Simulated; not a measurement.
# Os2Si2Pr, a composed functional +U: a self-consistent calculation at fixed positions

Program: an electronic-structure code (development build), plane waves with its own PAW datasets. The cell is a known structure type with other elements put in, at an estimated volume. It was generated, and needn't be a real material.

## Input

Lengths are in Å, energies in eV and positions fractional. Keys for the starting density, mixing and convergence are left out.

```yaml
crystal:
  lattice:
    - [0.0, 4.16967, 0.0]
    - [4.16967, 0.0, 0.0]
    - [2.084835, 2.084835, -4.930542]
  atoms:
    - { symbol: Os, position: [0.75, 0.25, 0.5] }
    - { symbol: Os, position: [0.25, 0.75, 0.5] }
    - { symbol: Si, position: [0.375, 0.375, 0.25] }
    - { symbol: Si, position: [0.625, 0.625, 0.75] }
    - { symbol: Pr, position: [0.0, 0.0, 0.0] }
kpoints:
  mp_grid: { grid: [5, 5, 4], shift: [0.0, 0.0, 0.0] }
magnetization:
  spin_polarized: false
scf:
  occupations: { method: fermi_dirac }
hamiltonian:
  pseudopotentials: { kind: paw }
  xc: { exchange: { pbe: 0.16, rpw86: 0.84 }, correlation: lda }
  hubbard:
    projectors: all-electron-ortho-atomic
    sites: [{ species: Pr, l: f, u_eff: 4.67 }]
basis:
  ecutwfc: 420
```

## Result

- Free energy: -31444.5505 eV per cell, -6288.9101 eV per atom (its zero depends on the PAW datasets)
- Energy extrapolated to zero smearing: -31444.5035 eV per cell
- Valence electrons: 53
- k-points at the start of the run: 51 (the crystal's symmetry wasn't imposed)
- Spin: not polarised

Electrons near each atom are the smooth valence density's integral over a sphere (radii in Å: Os 1.40, Si 1.40, Pr 1.40). The spheres may overlap, only waves up to 11 Å⁻¹ are summed, and the values aren't ionic charges.

| Atom | Electrons |
|---|---|
| Os 1 | 15.13 |
| Os 2 | 15.13 |
| Si 3 | 4.10 |
| Si 4 | 4.10 |
| Pr 5 | 10.46 |

Eigenvalues of the Hubbard occupation matrices (for one spin):

- Pr 5 4f: 0.01 0.01 0.01 0.01 0.02 0.02 0.99

Long-wave Fourier components of the smooth valence density, as its integral over the cell times exp(-iG·r), in electrons:

| h k l | d, Å | Re | Im |
|---|---|---|---|
| 0 0 1 | 4.931 | -16.6 | 0.00 |
| 0 1 0 | 3.841 | 4.81 | 0.00 |
| 0 1 1 | 3.841 | 4.81 | 0.00 |
| 1 0 0 | 3.841 | 4.80 | 0.00 |
| 1 0 1 | 3.841 | 4.80 | 0.00 |
| 1 1 1 | 2.948 | -10.3 | 0.00 |
| 1 -1 0 | 2.948 | -10.3 | 0.00 |
| 0 1 2 | 2.581 | 5.38 | 0.00 |
| 0 1 -1 | 2.581 | 5.39 | 0.00 |
| 1 0 2 | 2.581 | 5.35 | 0.00 |
| 1 0 -1 | 2.581 | 5.35 | 0.00 |
| 1 1 0 | 2.530 | 19.1 | 0.00 |
| 1 1 2 | 2.530 | 19.1 | 0.00 |
| 1 -1 1 | 2.530 | 19.1 | 0.00 |

This state isn't known to be the ground state.
